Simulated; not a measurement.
# Sb6Zn10, r2SCAN: a self-consistent calculation at fixed positions

Program: an electronic-structure code (development build), plane waves with its own PAW datasets. The cell is a known structure type with other elements put in, at an estimated volume. It was generated, and needn't be a real material.

## Input

Lengths are in Å, energies in eV and positions fractional. Keys for the starting density, mixing and convergence are left out.

```yaml
crystal:
  lattice:
    - [8.035118, 0.0, 0.0]
    - [-4.017559, 6.958617, 0.0]
    - [0.0, 0.0, 6.160277]
  atoms:
    - { symbol: Sb, position: [0.60957, 0.0, 0.25] }
    - { symbol: Sb, position: [0.60957, 0.60957, 0.75] }
    - { symbol: Sb, position: [0.0, 0.60957, 0.25] }
    - { symbol: Sb, position: [0.39043, 0.0, 0.75] }
    - { symbol: Sb, position: [0.39043, 0.39043, 0.25] }
    - { symbol: Sb, position: [0.0, 0.39043, 0.75] }
    - { symbol: Zn, position: [0.3333, 0.6667, 0.0] }
    - { symbol: Zn, position: [0.6666, 0.3333, 0.5] }
    - { symbol: Zn, position: [0.6667, 0.3333, 0.0] }
    - { symbol: Zn, position: [0.3334, 0.6667, 0.5] }
    - { symbol: Zn, position: [0.2517, 0.0, 0.25] }
    - { symbol: Zn, position: [0.2517, 0.2517, 0.75] }
    - { symbol: Zn, position: [0.0, 0.2517, 0.25] }
    - { symbol: Zn, position: [0.7483, 0.0, 0.75] }
    - { symbol: Zn, position: [0.7483, 0.7483, 0.25] }
    - { symbol: Zn, position: [0.0, 0.7483, 0.75] }
kpoints:
  mp_grid: { grid: [3, 3, 3], shift: [0.0, 0.0, 0.0] }
magnetization:
  spin_polarized: false
scf:
  occupations: { method: fermi_dirac }
  lower_state_search: "off"
hamiltonian:
  pseudopotentials: { kind: paw }
  xc: r2scan
basis:
  ecutwfc: 500
```

## Result

- Free energy: -72246.6026 eV per cell, -4515.4127 eV per atom (its zero depends on the PAW datasets)
- Energy extrapolated to zero smearing: -72246.4811 eV per cell
- Valence electrons: 210
- k-points at the start of the run: 10
- Spin: not polarised

Electrons near each atom are the smooth valence density's integral over a sphere (radii in Å: Sb 1.40, Zn 1.40). The spheres may overlap, only waves up to 11 Å⁻¹ are summed, and the values aren't ionic charges.

| Atom | Electrons |
|---|---|
| Sb 1 | 13.08 |
| Sb 2 | 13.08 |
| Sb 3 | 13.08 |
| Sb 4 | 13.08 |
| Sb 5 | 13.08 |
| Sb 6 | 13.08 |
| Zn 7 | 11.08 |
| Zn 8 | 11.08 |
| Zn 9 | 11.08 |
| Zn 10 | 11.08 |
| Zn 11 | 11.05 |
| Zn 12 | 11.06 |
| Zn 13 | 11.06 |
| Zn 14 | 11.05 |
| Zn 15 | 11.06 |
| Zn 16 | 11.06 |

Long-wave Fourier components of the smooth valence density, as its integral over the cell times exp(-iG·r), in electrons:

| h k l | d, Å | Re | Im |
|---|---|---|---|
| 0 1 0 | 6.959 | -15.0 | 0.00 |
| 1 0 0 | 6.959 | -15.0 | 0.00 |
| 1 -1 0 | 6.959 | -15.0 | 0.00 |
| 1 1 0 | 4.018 | -10.6 | 0.00 |
| 1 -2 0 | 4.018 | -10.6 | 0.00 |
| 2 -1 0 | 4.018 | -10.6 | 0.00 |
| 0 2 0 | 3.479 | -8.83 | 0.00 |
| 2 0 0 | 3.479 | -8.81 | 0.00 |
| 2 -2 0 | 3.479 | -8.81 | 0.00 |
| 1 1 1 | 3.365 | 7.55 | 0.00 |
| 1 1 -1 | 3.365 | -7.55 | 0.00 |
| 1 -2 1 | 3.365 | 7.55 | 0.00 |
| 1 -2 -1 | 3.365 | -7.55 | 0.00 |
| 2 -1 1 | 3.365 | -7.55 | 0.00 |

This state isn't known to be the ground state.
